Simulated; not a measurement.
# As2Rh2La2, PBE: a self-consistent calculation at fixed positions

Program: an electronic-structure code (development build), plane waves with its own PAW datasets. The cell is disordered. It was generated, and needn't be a real material.

## Input

Lengths are in Å, energies in eV and positions fractional. Keys for the starting density, mixing and convergence are left out.

```yaml
crystal:
  lattice:
    - [5.15861, -0.011128, -0.14035]
    - [0.572321, 4.758802, -0.100382]
    - [0.141832, 0.725712, 5.583047]
  atoms:
    - { symbol: As, position: [0.720064, 0.530432, 0.91883] }
    - { symbol: As, position: [0.499369, 0.96598, 0.618395] }
    - { symbol: Rh, position: [0.760178, 0.75381, 0.296015] }
    - { symbol: Rh, position: [0.91617, 0.113493, 0.670718] }
    - { symbol: La, position: [0.296275, 0.099128, 0.064563] }
    - { symbol: La, position: [0.275907, 0.521939, 0.494419] }
kpoints:
  mp_grid: { grid: [4, 4, 3], shift: [0.5, 0.0, 0.5] }
magnetization:
  spin_polarized: false
scf:
  occupations: { method: fermi_dirac }
  lower_state_search: "off"
hamiltonian:
  pseudopotentials: { kind: paw }
  xc: pbe
basis:
  ecutwfc: 420
```

## Result

- Free energy: -35020.4296 eV per cell, -5836.7383 eV per atom (its zero depends on the PAW datasets)
- Energy extrapolated to zero smearing: -35020.3574 eV per cell
- Valence electrons: 86
- k-points at the start of the run: 24
- Spin: not polarised

Electrons near each atom are the smooth valence density's integral over a sphere (radii in Å: As 1.40, Rh 1.40, La 1.40). The spheres may overlap, only waves up to 11 Å⁻¹ are summed, and the values aren't ionic charges.

| Atom | Electrons |
|---|---|
| As 1 | 13.98 |
| As 2 | 14.54 |
| Rh 3 | 16.25 |
| Rh 4 | 16.22 |
| La 5 | 8.31 |
| La 6 | 8.45 |

Long-wave Fourier components of the smooth valence density, as its integral over the cell times exp(-iG·r), in electrons:

| h k l | d, Å | Re | Im |
|---|---|---|---|
| 0 0 1 | 5.597 | -10.2 | 10.8 |
| 1 0 0 | 5.124 | -5.23 | 19.7 |
| 0 1 0 | 4.731 | 9.67 | 6.74 |
| 0 1 1 | 3.829 | 2.63 | 5.31 |
| 1 0 -1 | 3.808 | 1.68 | 3.25 |
| 1 0 1 | 3.751 | -0.50 | 4.54 |
| 1 1 0 | 3.702 | -13.9 | -13.2 |
| 0 1 -1 | 3.430 | -27.5 | -11.1 |
| 1 -1 0 | 3.287 | 10.4 | 3.02 |
| 1 1 1 | 3.202 | 9.34 | 1.57 |
| 1 1 -1 | 2.985 | -7.02 | -26.3 |
| 1 -1 -1 | 2.949 | 14.2 | -9.13 |
| 0 0 2 | 2.798 | -2.14 | -6.57 |
| 1 -1 1 | 2.732 | -0.22 | -31.2 |

This state isn't known to be the ground state.
